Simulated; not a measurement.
# GeGaO3Ca2, a composed functional: a self-consistent calculation at fixed positions

Program: an electronic-structure code (development build), plane waves with its own PAW datasets. The cell is a crystal's, with a point defect. It was generated, and needn't be a real material.

## Input

Lengths are in Å, energies in eV and positions fractional. Keys for the starting density, mixing and convergence are left out.

```yaml
crystal:
  lattice:
    - [0.03242, 3.974831, -0.02373]
    - [3.784847, 0.03242, -0.04233]
    - [1.976591, 2.041722, -6.368326]
  atoms:
    - { symbol: Ge, position: [0.014171, 0.033763, 0.989555] }
    - { symbol: Ga, position: [0.109159, 0.168251, 0.679711] }
    - { symbol: O, position: [0.830177, 0.826619, 0.310434] }
    - { symbol: O, position: [0.998772, 0.438606, 0.024099] }
    - { symbol: O, position: [0.506197, 0.981602, 0.010194] }
    - { symbol: Ca, position: [0.371346, 0.347892, 0.265169] }
    - { symbol: Ca, position: [0.654935, 0.611263, 0.731489] }
kpoints:
  mp_grid: { grid: [5, 5, 3], shift: [0.0, 0.5, 0.5] }
magnetization:
  spin_polarized: false
scf:
  occupations: { method: fermi_dirac, width: 0.1375 }
  lower_state_search: "off"
hamiltonian:
  pseudopotentials: { kind: paw }
  xc: { exchange: r2scan, correlation: pbe }
basis:
  ecutwfc: 500
```

## Result

- Free energy: -13440.8304 eV per cell, -1920.1186 eV per atom (its zero depends on the PAW datasets)
- Energy extrapolated to zero smearing: -13440.7632 eV per cell
- Valence electrons: 65
- k-points at the start of the run: 38
- Spin: not polarised

Electrons near each atom are the smooth valence density's integral over a sphere (radii in Å: Ge 1.40, Ga 1.40, O 0.95, Ca 1.40). The spheres may overlap, only waves up to 11 Å⁻¹ are summed, and the values aren't ionic charges.

| Atom | Electrons |
|---|---|
| Ge 1 | 14.87 |
| Ga 2 | 12.72 |
| O 3 | 5.61 |
| O 4 | 5.95 |
| O 5 | 5.78 |
| Ca 6 | 8.48 |
| Ca 7 | 8.63 |

Long-wave Fourier components of the smooth valence density, as its integral over the cell times exp(-iG·r), in electrons:

| h k l | d, Å | Re | Im |
|---|---|---|---|
| 0 0 1 | 6.334 | 14.8 | 4.88 |
| 1 0 1 | 3.805 | 7.01 | 6.22 |
| 1 0 0 | 3.779 | 12.8 | -2.04 |
| 0 1 1 | 3.647 | 11.2 | 0.78 |
| 0 1 0 | 3.604 | 9.15 | -8.90 |
| 0 0 2 | 3.167 | -1.93 | -4.76 |
| 1 0 2 | 2.911 | 4.79 | -3.71 |
| 1 0 -1 | 2.877 | 5.60 | -5.16 |
| 0 1 2 | 2.849 | 5.01 | 0.39 |
| 0 1 -1 | 2.788 | 4.72 | -3.31 |
| 1 1 1 | 2.763 | 23.4 | 0.61 |
| 1 -1 0 | 2.718 | 23.1 | 4.28 |
| 1 1 2 | 2.555 | -6.13 | 0.65 |
| 1 1 0 | 2.511 | -4.33 | -9.36 |

This state isn't known to be the ground state.
